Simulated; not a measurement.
# SnPt2, a composed functional: a self-consistent calculation at fixed positions

Program: an electronic-structure code (development build), plane waves with its own PAW datasets. The cell is a known structure type with other elements put in, then strained and with its atoms displaced. It was generated, and needn't be a real material.

## Input

Lengths are in Å, energies in eV and positions fractional. Keys for the starting density, mixing and convergence are left out.

```yaml
crystal:
  lattice:
    - [0.032838, 3.037114, 2.991381]
    - [2.958545, 0.049691, 2.974529]
    - [3.04762, 3.109337, -0.039384]
  atoms:
    - { symbol: Sn, position: [0.511098, 0.504764, 0.498962] }
    - { symbol: Pt, position: [0.014372, 0.026538, 0.00213] }
    - { symbol: Pt, position: [0.256421, 0.232597, 0.241761] }
kpoints:
  mp_grid: { grid: [5, 5, 5], shift: [0.0, 0.0, 0.5] }
magnetization:
  spin_polarized: false
scf:
  occupations: { method: gaussian, width: 0.0949 }
  lower_state_search: "off"
hamiltonian:
  pseudopotentials: { kind: paw }
  xc: { exchange: rpw86, correlation: none }
basis:
  ecutwfc: 420
```

## Result

- Free energy: -30939.8051 eV per cell, -10313.2684 eV per atom (its zero depends on the PAW datasets)
- Energy extrapolated to zero smearing: -30939.8016 eV per cell
- Valence electrons: 50
- k-points at the start of the run: 63
- Spin: not polarised

Electrons near each atom are the smooth valence density's integral over a sphere (radii in Å: Sn 1.40, Pt 1.40). The spheres may overlap, only waves up to 11 Å⁻¹ are summed, and the values aren't ionic charges.

| Atom | Electrons |
|---|---|
| Sn 1 | 12.55 |
| Pt 2 | 17.21 |
| Pt 3 | 17.48 |

Long-wave Fourier components of the smooth valence density, as its integral over the cell times exp(-iG·r), in electrons:

| h k l | d, Å | Re | Im |
|---|---|---|---|
| 0 0 1 | 3.555 | 3.83 | -12.7 |
| 1 1 1 | 3.494 | 1.27 | 9.76 |
| 1 0 0 | 3.444 | 2.61 | -12.6 |
| 0 1 0 | 3.418 | 4.27 | -13.8 |
| 1 0 1 | 3.046 | 8.18 | -1.79 |
| 1 1 0 | 3.002 | 7.79 | -4.36 |
| 0 1 1 | 2.985 | 8.08 | -3.88 |
| 1 1 2 | 2.176 | 20.1 | -1.31 |
| 0 1 -1 | 2.146 | 19.9 | -0.88 |
| 1 0 -1 | 2.136 | 19.8 | -1.63 |
| 2 1 1 | 2.131 | 19.3 | -2.86 |
| 1 2 1 | 2.097 | 18.5 | -2.03 |
| 1 -1 0 | 2.090 | 19.1 | -0.72 |
| 1 0 2 | 1.859 | 0.47 | 5.09 |

This state isn't known to be the ground state.
